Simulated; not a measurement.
# ReBa2O6Yb, r2SCAN: a self-consistent calculation at fixed positions

Program: an electronic-structure code (development build), plane waves with its own PAW datasets. The cell is a known structure type with other elements put in, at an estimated volume. It was generated, and needn't be a real material.

## Input

Lengths are in Å, energies in eV and positions fractional. Keys for the starting density, mixing and convergence are left out.

```yaml
crystal:
  lattice:
    - [0.0, 5.887559, 0.0]
    - [5.887559, 0.0, 0.0]
    - [2.943779, 2.943779, -4.181434]
  atoms:
    - { symbol: Re, position: [0.0, 0.0, 0.0] }
    - { symbol: Ba, position: [0.75, 0.25, 0.5] }
    - { symbol: Ba, position: [0.25, 0.75, 0.5] }
    - { symbol: O, position: [0.257, 0.212, 0.0] }
    - { symbol: O, position: [0.212, 0.743, 0.0] }
    - { symbol: O, position: [0.743, 0.788, 0.0] }
    - { symbol: O, position: [0.788, 0.257, 0.0] }
    - { symbol: O, position: [0.231, 0.231, 0.538] }
    - { symbol: O, position: [0.769, 0.769, 0.462] }
    - { symbol: Yb, position: [0.5, 0.5, 0.0] }
kpoints:
  mp_grid: { grid: [4, 4, 4], shift: [0.0, 0.0, 0.5] }
magnetization:
  spin_polarized: false
scf:
  occupations: { method: fermi_dirac, width: 0.0255 }
  lower_state_search: standard
hamiltonian:
  pseudopotentials: { kind: paw }
  xc: r2scan
basis:
  ecutwfc: 500
```

## Result

- Free energy: -40039.7831 eV per cell, -4003.9783 eV per atom (its zero depends on the PAW datasets)
- Energy extrapolated to zero smearing: -40039.7766 eV per cell
- Valence electrons: 95
- k-points at the start of the run: 12
- Spin: not polarised

Electrons near each atom are the smooth valence density's integral over a sphere (radii in Å: Re 1.40, Ba 1.40, O 0.95, Yb 1.40). The spheres may overlap, only waves up to 11 Å⁻¹ are summed, and the values aren't ionic charges.

| Atom | Electrons |
|---|---|
| Re 1 | 14.43 |
| Ba 2 | 7.37 |
| Ba 3 | 7.37 |
| O 4 | 5.75 |
| O 5 | 5.75 |
| O 6 | 5.75 |
| O 7 | 5.75 |
| O 8 | 5.76 |
| O 9 | 5.76 |
| Yb 10 | 22.36 |

Long-wave Fourier components of the smooth valence density, as the integral over the cell of the density times exp(-iG·r), in electrons:

| h k l | d, Å | Re | Im |
|---|---|---|---|
| 0 1 0 | 4.814 | -5.43 | 0.00 |
| 0 1 1 | 4.814 | -5.43 | 0.00 |
| 1 0 0 | 4.814 | -5.43 | 0.00 |
| 1 0 1 | 4.814 | -5.43 | 0.00 |
| 0 0 1 | 4.181 | 29.6 | 0.00 |
| 1 -1 0 | 4.163 | 29.1 | 0.00 |
| 1 1 1 | 4.163 | 29.1 | 0.00 |
| 1 -1 1 | 2.950 | 21.8 | 0.00 |
| 1 -1 -1 | 2.950 | 21.8 | 0.00 |
| 1 1 0 | 2.950 | 21.8 | 0.00 |
| 1 1 2 | 2.950 | 21.8 | 0.00 |
| 0 2 1 | 2.944 | 22.8 | 0.00 |
| 2 0 1 | 2.944 | 22.8 | 0.00 |
| 0 1 2 | 2.519 | -9.38 | 0.00 |

This state isn't known to be the ground state.
